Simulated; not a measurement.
# Te4CdAl2, r2SCAN: a self-consistent calculation at fixed positions

Program: an electronic-structure code (development build), plane waves with its own PAW datasets. The cell is strained, with displaced atoms. It was generated, and needn't be a real material.

## Input

Lengths are in Å, energies in eV and positions fractional. Keys for the starting density, mixing and convergence are left out.

```yaml
crystal:
  lattice:
    - [-0.016937, 6.122721, 0.017803]
    - [6.170153, -0.016937, 0.052521]
    - [3.023265, 3.03481, -6.231724]
  atoms:
    - { symbol: Te, position: [0.377816, 0.375256, 0.741852] }
    - { symbol: Te, position: [0.618879, 0.119012, 0.25089] }
    - { symbol: Te, position: [0.872521, 0.878802, 0.742819] }
    - { symbol: Te, position: [0.134564, 0.635421, 0.237118] }
    - { symbol: Cd, position: [0.00333, 0.002514, 0.004289] }
    - { symbol: Al, position: [0.749022, 0.242032, 0.50486] }
    - { symbol: Al, position: [0.515808, 0.496347, 0.004198] }
kpoints:
  mp_grid: { grid: [3, 3, 3], shift: [0.0, 0.5, 0.0] }
magnetization:
  spin_polarized: false
scf:
  occupations: { method: fermi_dirac }
  lower_state_search: "off"
hamiltonian:
  pseudopotentials: { kind: paw }
  xc: r2scan
basis:
  ecutwfc: 500
```

## Result

- Free energy: -37331.7667 eV per cell, -5333.1095 eV per atom (its zero depends on the PAW datasets)
- Energy extrapolated to zero smearing: -37331.7667 eV per cell
- Valence electrons: 90
- k-points at the start of the run: 14
- Spin: not polarised

Electrons near each atom are the smooth valence density's integral over a sphere (radii in Å: Te 1.40, Cd 1.40, Al 1.40). The spheres may overlap, only waves up to 11 Å⁻¹ are summed, and the values aren't ionic charges.

| Atom | Electrons |
|---|---|
| Te 1 | 14.20 |
| Te 2 | 14.22 |
| Te 3 | 14.23 |
| Te 4 | 14.20 |
| Cd 5 | 18.90 |
| Al 6 | 1.94 |
| Al 7 | 1.93 |

Long-wave Fourier components of the smooth valence density, as the integral over the cell of the density times exp(-iG·r), in electrons:

| h k l | d, Å | Re | Im |
|---|---|---|---|
| 0 0 1 | 6.266 | 17.6 | -0.44 |
| 0 1 0 | 5.573 | 17.0 | -1.22 |
| 1 0 0 | 5.514 | 14.5 | 0.82 |
| 0 1 1 | 5.498 | 16.1 | 1.05 |
| 1 0 1 | 5.489 | 15.3 | -2.45 |
| 1 -1 0 | 4.358 | 16.1 | 0.02 |
| 1 1 1 | 4.334 | 16.0 | -1.71 |
| 1 1 0 | 3.591 | 17.4 | 42.7 |
| 1 -1 1 | 3.591 | 14.4 | 42.6 |
| 1 -1 -1 | 3.565 | 14.9 | -42.8 |
| 1 1 2 | 3.538 | 19.2 | -44.2 |
| 0 1 -1 | 3.487 | 12.5 | 2.07 |
| 1 0 -1 | 3.460 | 15.6 | -1.59 |
| 1 0 2 | 3.441 | 13.6 | -1.16 |

This state isn't known to be the ground state.
